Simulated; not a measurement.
# Ga2, PBE: a self-consistent calculation at fixed positions

Program: an electronic-structure code (development build), plane waves with its own PAW datasets. The system is an isolated atom, molecule or cluster in a periodic box.

## Input

Lengths are in Å, energies in eV and positions fractional. Keys for the starting density, mixing and convergence are left out.

```yaml
crystal:
  lattice:
    - [11.976727, 0.0, 0.0]
    - [0.0, 6.150084, 0.0]
    - [0.0, 0.0, 11.265122]
  atoms:
    - { symbol: Ga, position: [0.210021, 0.517413, 0.906598] }
    - { symbol: Ga, position: [0.402412, 0.643091, 0.757427] }
kpoints:
  mp_grid: { grid: [1, 1, 1], shift: [0.0, 0.0, 0.0] }
magnetization:
  spin_polarized: false
scf:
  occupations: { method: fermi_dirac }
  lower_state_search: "off"
hamiltonian:
  pseudopotentials: { kind: paw }
  xc: pbe
basis:
  ecutwfc: 420
```

## Result

- Free energy: -7562.1866 eV per cell, -3781.0933 eV per atom (its zero depends on the PAW datasets)
- Energy extrapolated to zero smearing: -7562.0477 eV per cell
- Valence electrons: 26
- k-points at the start of the run: 1
- Spin: not polarised

Electrons near each atom are the smooth valence density's integral over a sphere (radii in Å: Ga 1.40). The spheres may overlap, only waves up to 11 Å⁻¹ are summed, and the values aren't ionic charges.

| Atom | Electrons |
|---|---|
| Ga 1 | 11.53 |
| Ga 2 | 11.53 |

Long-wave Fourier components of the smooth valence density, as its integral over the cell times exp(-iG·r), in electrons:

| h k l | d, Å | Re | Im |
|---|---|---|---|
| 1 0 0 | 11.977 | -7.13 | -19.4 |
| 0 0 1 | 11.265 | 11.0 | 19.4 |
| 1 0 1 | 8.206 | 15.5 | -18.4 |
| 1 0 -1 | 8.206 | -11.3 | -1.85 |
| 0 1 0 | 6.150 | -18.9 | 10.4 |
| 2 0 0 | 5.988 | -6.13 | 5.23 |
| 0 0 2 | 5.633 | -6.88 | 11.5 |
| 1 1 0 | 5.471 | 9.27 | 8.02 |
| 1 -1 0 | 5.471 | -3.37 | 22.1 |
| 0 1 1 | 5.398 | -19.4 | -11.9 |
| 0 1 -1 | 5.398 | -0.16 | 14.7 |
| 2 0 1 | 5.288 | -15.5 | -5.64 |
| 2 0 -1 | 5.288 | -0.45 | -2.34 |
| 1 0 2 | 5.097 | 20.6 | 3.90 |

This state isn't known to be the ground state.
